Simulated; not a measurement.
# NdC2, r2SCAN: a self-consistent calculation at fixed positions

Program: an electronic-structure code (development build), plane waves with its own PAW datasets. The cell is a known structure type with other elements put in, then strained and with its atoms displaced. It was generated, and needn't be a real material.

## Input

Lengths are in Å, energies in eV and positions fractional. Keys for the starting density, mixing and convergence are left out.

```yaml
crystal:
  lattice:
    - [-0.010971, 3.847188, -0.002334]
    - [3.860376, -0.010971, -0.007354]
    - [1.930848, 1.920059, -3.213948]
  atoms:
    - { symbol: Nd, position: [0.975719, 0.996269, 0.017222] }
    - { symbol: C, position: [0.425259, 0.419419, 0.169217] }
    - { symbol: C, position: [0.59421, 0.621137, 0.805483] }
kpoints:
  mp_grid: { grid: [6, 5, 6], shift: [0.0, 0.0, 0.0] }
magnetization:
  spin_polarized: false
scf:
  occupations: { method: tetrahedron }
hamiltonian:
  pseudopotentials: { kind: paw }
  xc: r2scan
basis:
  ecutwfc: 500
```

## Result

- Free energy: -7845.9265 eV per cell, -2615.3088 eV per atom (its zero depends on the PAW datasets)
- Valence electrons: 22
- k-points at the start of the run: 92
- Spin: not polarised

Electrons near each atom are the smooth valence density's integral over a sphere (radii in Å: Nd 1.40, C 1.06). The spheres may overlap, only waves up to 11 Å⁻¹ are summed, and the values aren't ionic charges.

| Atom | Electrons |
|---|---|
| Nd 1 | 11.47 |
| C 2 | 4.52 |
| C 3 | 4.54 |

Long-wave Fourier components of the smooth valence density, as its integral over the cell times exp(-iG·r), in electrons:

| h k l | d, Å | Re | Im |
|---|---|---|---|
| 0 1 1 | 3.314 | 2.69 | -0.40 |
| 0 1 0 | 3.303 | 3.13 | 0.71 |
| 1 0 1 | 3.301 | 3.00 | 0.26 |
| 1 0 0 | 3.298 | 2.68 | 1.39 |
| 0 0 1 | 3.209 | 8.92 | -0.61 |
| 1 -1 0 | 2.733 | 10.1 | 1.03 |
| 1 1 1 | 2.717 | 10.1 | -0.10 |
| 1 -1 -1 | 2.083 | 4.84 | 0.81 |
| 1 -1 1 | 2.079 | 4.34 | 0.20 |
| 1 1 2 | 2.077 | 4.67 | -0.17 |
| 1 1 0 | 2.070 | 4.48 | 0.40 |
| 0 2 1 | 1.930 | 5.15 | -0.58 |
| 2 0 1 | 1.924 | 5.10 | 0.45 |
| 0 1 2 | 1.874 | 2.69 | -0.50 |

This state isn't known to be the ground state.
